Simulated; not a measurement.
# As4Sc4, r2SCAN: a self-consistent calculation at fixed positions

Program: an electronic-structure code (development build), plane waves with its own PAW datasets. The cell is a slab in vacuum. It was generated, and needn't be a real material.

## Input

Lengths are in Å, energies in eV and positions fractional. Keys for the starting density, mixing and convergence are left out.

```yaml
crystal:
  lattice:
    - [3.766911, 0.0, 0.0]
    - [-1.650092, -3.410064, 0.0]
    - [0.0, 0.0, 23.427231]
  atoms:
    - { symbol: As, position: [0.274011, 0.751967, 0.101557] }
    - { symbol: As, position: [0.957254, 0.065776, 0.241756] }
    - { symbol: As, position: [0.652344, 0.428826, 0.386] }
    - { symbol: As, position: [0.37207, 0.760029, 0.528595] }
    - { symbol: Sc, position: [0.940848, 0.088096, 0.032584] }
    - { symbol: Sc, position: [0.664159, 0.472113, 0.174641] }
    - { symbol: Sc, position: [0.325387, 0.766772, 0.319108] }
    - { symbol: Sc, position: [0.06411, 0.091848, 0.451628] }
kpoints:
  mp_grid: { grid: [5, 5, 1], shift: [0.5, 0.0, 0.0] }
magnetization:
  spin_polarized: false
scf:
  occupations: { method: fermi_dirac }
  lower_state_search: "off"
hamiltonian:
  pseudopotentials: { kind: paw }
  xc: r2scan
basis:
  ecutwfc: 500
```

## Result

- Free energy: -28028.3976 eV per cell, -3503.5497 eV per atom (its zero depends on the PAW datasets)
- Energy extrapolated to zero smearing: -28028.3080 eV per cell
- Valence electrons: 104
- k-points at the start of the run: 13
- Spin: not polarised

Electrons near each atom are the smooth valence density's integral over a sphere (radii in Å: As 1.40, Sc 1.40). The spheres may overlap, only waves up to 11 Å⁻¹ are summed, and the values aren't ionic charges.

| Atom | Electrons |
|---|---|
| As 1 | 14.28 |
| As 2 | 14.28 |
| As 3 | 14.38 |
| As 4 | 13.77 |
| Sc 5 | 9.32 |
| Sc 6 | 9.50 |
| Sc 7 | 9.44 |
| Sc 8 | 9.49 |

Long-wave Fourier components of the smooth valence density, as its integral over the cell times exp(-iG·r), in electrons:

| h k l | d, Å | Re | Im |
|---|---|---|---|
| 0 0 1 | 23.427 | -12.5 | -55.8 |
| 0 0 2 | 11.714 | 10.6 | -4.91 |
| 0 0 3 | 7.809 | -9.52 | -13.3 |
| 0 0 4 | 5.857 | 4.01 | -8.29 |
| 0 0 5 | 4.685 | -2.93 | -1.38 |
| 0 0 6 | 3.905 | -5.27 | -15.4 |
| 0 1 0 | 3.410 | 6.44 | 11.0 |
| 1 0 0 | 3.391 | 1.02 | -7.19 |
| 0 1 1 | 3.374 | 4.51 | -2.84 |
| 0 1 -1 | 3.374 | 3.72 | -0.78 |
| 1 0 1 | 3.356 | 14.3 | -1.31 |
| 1 0 -1 | 3.356 | 8.03 | 6.62 |
| 0 0 7 | 3.347 | -6.84 | 15.0 |
| 0 1 2 | 3.274 | 15.5 | 2.68 |

This state isn't known to be the ground state.
